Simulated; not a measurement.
# Cu2I2, a composed functional: a self-consistent calculation at fixed positions

Program: an electronic-structure code (development build), plane waves with its own PAW datasets. The cell is strained, with displaced atoms. It was generated, and needn't be a real material.

## Input

Lengths are in Å, energies in eV and positions fractional. Keys for the starting density, mixing and convergence are left out.

```yaml
crystal:
  lattice:
    - [4.241714, 0.004969, -0.003435]
    - [-2.116554, 3.663903, -0.012684]
    - [-0.005651, -0.027356, 6.936421]
  atoms:
    - { symbol: Cu, position: [0.324743, 0.666141, 0.007223], spin: 1.0 }
    - { symbol: Cu, position: [0.604569, 0.288162, 0.505023], spin: 1.0 }
    - { symbol: I, position: [0.336635, 0.672097, 0.362946], spin: 0.0 }
    - { symbol: I, position: [0.612036, 0.268565, 0.924009], spin: 0.0 }
kpoints:
  mp_grid: { grid: [3, 3, 2], shift: [0, 0, 0] }
magnetization:
  spin_polarized: true
scf:
  occupations: { method: fermi_dirac }
hamiltonian:
  pseudopotentials: { kind: paw }
  xc: { exchange: pbe, correlation: pbe, exx: { coeff: 0.401 } }
basis:
  ecutwfc: 420
```

## Result

The hybrid ran on the mesh above. Its free energy and density were then corrected to a 5×5×3 mesh, by adding the change that a PBE run showed between the two meshes.

- Free energy: -28286.9269 eV per cell, -7071.7317 eV per atom (its zero depends on the PAW datasets)
- Valence electrons: 72
- k-points at the start of the run: 10
- Spin: collinear, with every site's spin moment under 0.01 μB

Electrons near each atom are the smooth valence density's integral over a sphere (radii in Å: Cu 1.40, I 1.40). The spheres may overlap, only waves up to 11 Å⁻¹ are summed, and the values aren't ionic charges.

| Atom | Electrons |
|---|---|
| Cu 1 | 18.85 |
| Cu 2 | 18.41 |
| I 3 | 15.26 |
| I 4 | 15.25 |

Long-wave Fourier components of the smooth valence density, as its integral over the cell times exp(-iG·r), in electrons:

| h k l | d, Å | Re | Im |
|---|---|---|---|
| 0 0 1 | 6.936 | 3.58 | -4.80 |
| 1 0 0 | 3.675 | -34.8 | -6.90 |
| 1 -1 0 | 3.668 | -27.6 | -0.86 |
| 0 1 0 | 3.666 | -18.6 | -2.98 |
| 0 0 2 | 3.468 | 35.8 | 18.1 |
| 1 0 -1 | 3.255 | 12.6 | -10.9 |
| 0 1 -1 | 3.252 | -15.0 | 8.56 |
| 1 -1 1 | 3.246 | 8.34 | 14.1 |
| 1 0 1 | 3.240 | -9.61 | -10.1 |
| 1 -1 -1 | 3.239 | -15.9 | 10.9 |
| 0 1 1 | 3.231 | 11.3 | 15.6 |
| 0 1 -2 | 2.529 | -9.59 | -3.55 |
| 1 0 -2 | 2.529 | -22.0 | 9.06 |
| 1 -1 2 | 2.523 | -16.0 | -13.5 |

This state isn't known to be the ground state.
